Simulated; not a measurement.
# Li4Ir3NB4, r2SCAN with spin-orbit coupling: a self-consistent calculation at fixed positions

Program: an electronic-structure code (development build), plane waves with its own PAW datasets. The cell is a crystal's, with a point defect. It was generated, and needn't be a real material.

## Input

Lengths are in Å, energies in eV and positions fractional. Keys for the starting density, mixing and convergence are left out.

```yaml
crystal:
  lattice:
    - [0.07113, 4.387715, 2.902159]
    - [-0.051498, -4.505749, 3.078823]
    - [4.983557, 0.129118, -2.973693]
  atoms:
    - { symbol: Li, position: [0.488334, 0.485083, 0.016715] }
    - { symbol: Li, position: [0.062894, 0.536512, 0.47288] }
    - { symbol: Li, position: [0.038642, 0.540688, 0.001888] }
    - { symbol: Li, position: [0.961663, 0.978505, 0.480992] }
    - { symbol: Ir, position: [0.558026, 0.291711, 0.47644] }
    - { symbol: Ir, position: [0.253892, 0.973999, 0.013128] }
    - { symbol: "N", position: [0.481315, 0.714239, 0.497648] }
    - { symbol: Ir, position: [0.698682, 0.006312, 0.007894] }
    - { symbol: B, position: [0.188794, 0.306612, 0.257094] }
    - { symbol: B, position: [0.537069, 0.948788, 0.262253] }
    - { symbol: B, position: [0.789675, 0.716306, 0.779842] }
    - { symbol: B, position: [0.479333, 0.085077, 0.768641] }
kpoints:
  mp_grid: { grid: [4, 4, 4], shift: [0.5, 0.0, 0.0] }
magnetization:
  noncollinear: true
  spin_orbit: true
scf:
  occupations: { method: fermi_dirac, width: 0.0798 }
hamiltonian:
  pseudopotentials: { kind: paw_fr }
  xc: r2scan
basis:
  ecutwfc: 500
```

## Result

- Free energy: -37599.1036 eV per cell, -3133.2586 eV per atom (its zero depends on the PAW datasets)
- Energy extrapolated to zero smearing: -37599.0924 eV per cell
- Valence electrons: 80
- k-points at the start of the run: 32
- Spin: spinor wavefunctions, with every site's spin moment under 0.01 μB

Electrons near each atom are the smooth valence density's integral over a sphere (radii in Å: Li 1.40, Ir 1.40, N 1.02, B 1.15). The spheres may overlap, only waves up to 11 Å⁻¹ are summed, and the values aren't ionic charges.

| Atom | Electrons |
|---|---|
| Li 1 | 3.05 |
| Li 2 | 3.47 |
| Li 3 | 3.43 |
| Li 4 | 2.80 |
| Ir 5 | 16.79 |
| Ir 6 | 17.13 |
| N 7 | 4.64 |
| Ir 8 | 17.02 |
| B 9 | 3.06 |
| B 10 | 4.07 |
| B 11 | 3.24 |
| B 12 | 3.22 |

Long-wave Fourier components of the smooth valence density, as its integral over the cell times exp(-iG·r), in electrons:

| h k l | d, Å | Re | Im |
|---|---|---|---|
| 0 0 1 | 4.992 | 10.1 | -4.92 |
| 0 1 -1 | 4.526 | 30.0 | 11.0 |
| 0 1 0 | 4.491 | 20.2 | -6.27 |
| 1 -1 0 | 4.443 | -8.18 | -8.80 |
| 1 0 0 | 4.415 | -19.5 | 2.78 |
| 1 0 -1 | 4.341 | 10.5 | -6.20 |
| 1 -1 1 | 3.366 | -3.08 | 6.62 |
| 1 -1 -1 | 3.273 | -6.84 | 4.78 |
| 1 1 -1 | 2.989 | -8.80 | -4.85 |
| 0 1 -2 | 2.792 | 7.91 | -0.60 |
| 1 0 1 | 2.776 | 3.34 | -2.33 |
| 0 1 1 | 2.767 | 15.2 | 6.07 |
| 1 0 -2 | 2.721 | -7.50 | 2.69 |
| 1 -2 1 | 2.618 | -18.2 | -0.88 |

This state isn't known to be the ground state.
